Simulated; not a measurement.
# Pa4, r2SCAN +U with spin-orbit coupling: a self-consistent calculation at fixed positions

Program: an electronic-structure code (development build), plane waves with its own PAW datasets. The cell is a known structure type with other elements put in, at an estimated volume. It was generated, and needn't be a real material.

## Input

Lengths are in Å, energies in eV and positions fractional. Keys for the starting density, mixing and convergence are left out.

```yaml
crystal:
  lattice:
    - [1.672359, 2.896609, 0.0]
    - [-1.672359, 2.896609, 0.0]
    - [0.0, 0.0, 10.831343]
  atoms:
    - { symbol: Pa, position: [0.0, 0.0, 0.0] }
    - { symbol: Pa, position: [0.0, 0.0, 0.5] }
    - { symbol: Pa, position: [0.33333, 0.33334, 0.75] }
    - { symbol: Pa, position: [0.66666, 0.66667, 0.25] }
kpoints:
  mp_grid: { grid: [6, 6, 2], shift: [0.0, 0.0, 0.0] }
magnetization:
  noncollinear: true
  spin_orbit: true
scf:
  occupations: { method: fermi_dirac }
hamiltonian:
  pseudopotentials: { kind: paw_fr }
  xc: r2scan
  hubbard:
    projectors: all-electron-ortho-atomic
    sites: [{ species: Pa, l: f, u_eff: 3.61 }]
basis:
  ecutwfc: 500
```

## Result

- Free energy: -54499.9670 eV per cell, -13624.9917 eV per atom (its zero depends on the PAW datasets)
- Energy extrapolated to zero smearing: -54499.8598 eV per cell
- Valence electrons: 52
- k-points at the start of the run: 14
- Spin: spinor wavefunctions, with every site's spin moment under 0.01 μB

Electrons near each atom are the smooth valence density's integral over a sphere (radii in Å: Pa 1.40). The spheres may overlap, only waves up to 11 Å⁻¹ are summed, and the values aren't ionic charges.

| Atom | Electrons |
|---|---|
| Pa 1 | 9.78 |
| Pa 2 | 9.78 |
| Pa 3 | 9.78 |
| Pa 4 | 9.78 |

Eigenvalues of the Hubbard occupation matrices (spin and orbital together):

- Pa 1 5f: 0.02 0.02 0.03 0.03 0.03 0.03 0.07 0.07 0.10 0.10 0.11 0.11 0.17 0.17
- Pa 2 5f: 0.02 0.02 0.03 0.03 0.03 0.03 0.07 0.07 0.10 0.10 0.11 0.11 0.17 0.17
- Pa 3 5f: 0.02 0.02 0.04 0.04 0.04 0.04 0.07 0.07 0.11 0.11 0.13 0.13 0.13 0.13
- Pa 4 5f: 0.02 0.02 0.04 0.04 0.04 0.04 0.07 0.07 0.11 0.11 0.13 0.13 0.13 0.13

Long-wave Fourier components of the smooth valence density, as its integral over the cell times exp(-iG·r), in electrons:

| h k l | d, Å | Re | Im |
|---|---|---|---|
| 0 1 0 | 2.897 | 4.25 | 0.00 |
| 1 0 0 | 2.897 | 4.25 | 0.00 |
| 1 1 0 | 2.897 | 4.25 | 0.00 |
| 0 1 1 | 2.798 | 6.80 | 0.00 |
| 0 1 -1 | 2.798 | -6.80 | 0.00 |
| 1 0 1 | 2.798 | 6.80 | 0.00 |
| 1 0 -1 | 2.798 | -6.80 | 0.00 |
| 1 1 1 | 2.798 | -6.80 | 0.00 |
| 1 1 -1 | 2.798 | 6.80 | 0.00 |
| 0 0 4 | 2.708 | 14.5 | 0.00 |
| 0 1 2 | 2.554 | 9.46 | 0.00 |
| 0 1 -2 | 2.554 | 9.46 | 0.00 |
| 1 0 2 | 2.554 | 9.46 | 0.00 |
| 1 0 -2 | 2.554 | 9.46 | 0.00 |

This state isn't known to be the ground state.
